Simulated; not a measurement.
# MnBr4, PBE: a self-consistent calculation at fixed positions

Program: an electronic-structure code (development build), plane waves with its own PAW datasets. The system is an isolated atom, molecule or cluster in a periodic box.

## Input

Lengths are in Å, energies in eV and positions fractional. Keys for the starting density, mixing and convergence are left out.

```yaml
crystal:
  lattice:
    - [14.48797, 0.0, 0.0]
    - [0.0, 14.474126, 0.0]
    - [0.0, 0.0, 14.744282]
  atoms:
    - { symbol: Mn, position: [0.537847445, 0.519291735, 0.487209841] }
    - { symbol: Br, position: [0.56662867, 0.625878817, 0.367266235] }
    - { symbol: Br, position: [0.626236309, 0.374121183, 0.460495881] }
    - { symbol: Br, position: [0.373763691, 0.48552603, 0.495723633] }
    - { symbol: Br, position: [0.587990058, 0.584471237, 0.632733765] }
kpoints:
  mp_grid: { grid: [1, 1, 1], shift: [0.0, 0.0, 0.0] }
magnetization:
  spin_polarized: false
scf:
  occupations: { method: fermi_dirac }
  lower_state_search: "off"
hamiltonian:
  pseudopotentials: { kind: paw }
  xc: pbe
basis:
  ecutwfc: 420
```

## Result

- Free energy: -15032.1161 eV per cell, -3006.4232 eV per atom (its zero depends on the PAW datasets)
- Energy extrapolated to zero smearing: -15031.9795 eV per cell
- Valence electrons: 43
- k-points at the start of the run: 1
- Spin: not polarised

Electrons near each atom are the smooth valence density's integral over a sphere (radii in Å: Mn 1.40, Br 1.40). The spheres may overlap, only waves up to 11 Å⁻¹ are summed, and the values aren't ionic charges.

| Atom | Electrons |
|---|---|
| Mn 1 | 14.17 |
| Br 2 | 5.96 |
| Br 3 | 5.92 |
| Br 4 | 5.94 |
| Br 5 | 5.93 |

Long-wave Fourier components of the smooth valence density, as its integral over the cell times exp(-iG·r), in electrons:

| h k l | d, Å | Re | Im |
|---|---|---|---|
| 0 0 1 | 14.744 | -37.0 | -3.00 |
| 1 0 0 | 14.488 | -35.6 | 9.72 |
| 0 1 0 | 14.474 | -36.5 | 4.54 |
| 1 0 1 | 10.334 | 31.3 | -4.66 |
| 1 0 -1 | 10.334 | 29.9 | -9.95 |
| 0 1 1 | 10.329 | 31.9 | -0.31 |
| 0 1 -1 | 10.329 | 31.9 | -3.66 |
| 1 1 0 | 10.240 | 29.3 | -11.8 |
| 1 -1 0 | 10.240 | 31.6 | -1.80 |
| 1 1 1 | 8.410 | -27.1 | 5.60 |
| 1 1 -1 | 8.410 | -26.1 | 9.92 |
| 1 -1 1 | 8.410 | -26.5 | 1.34 |
| 1 -1 -1 | 8.410 | -26.9 | 3.16 |
| 0 0 2 | 7.372 | 23.8 | 5.36 |

This state isn't known to be the ground state.
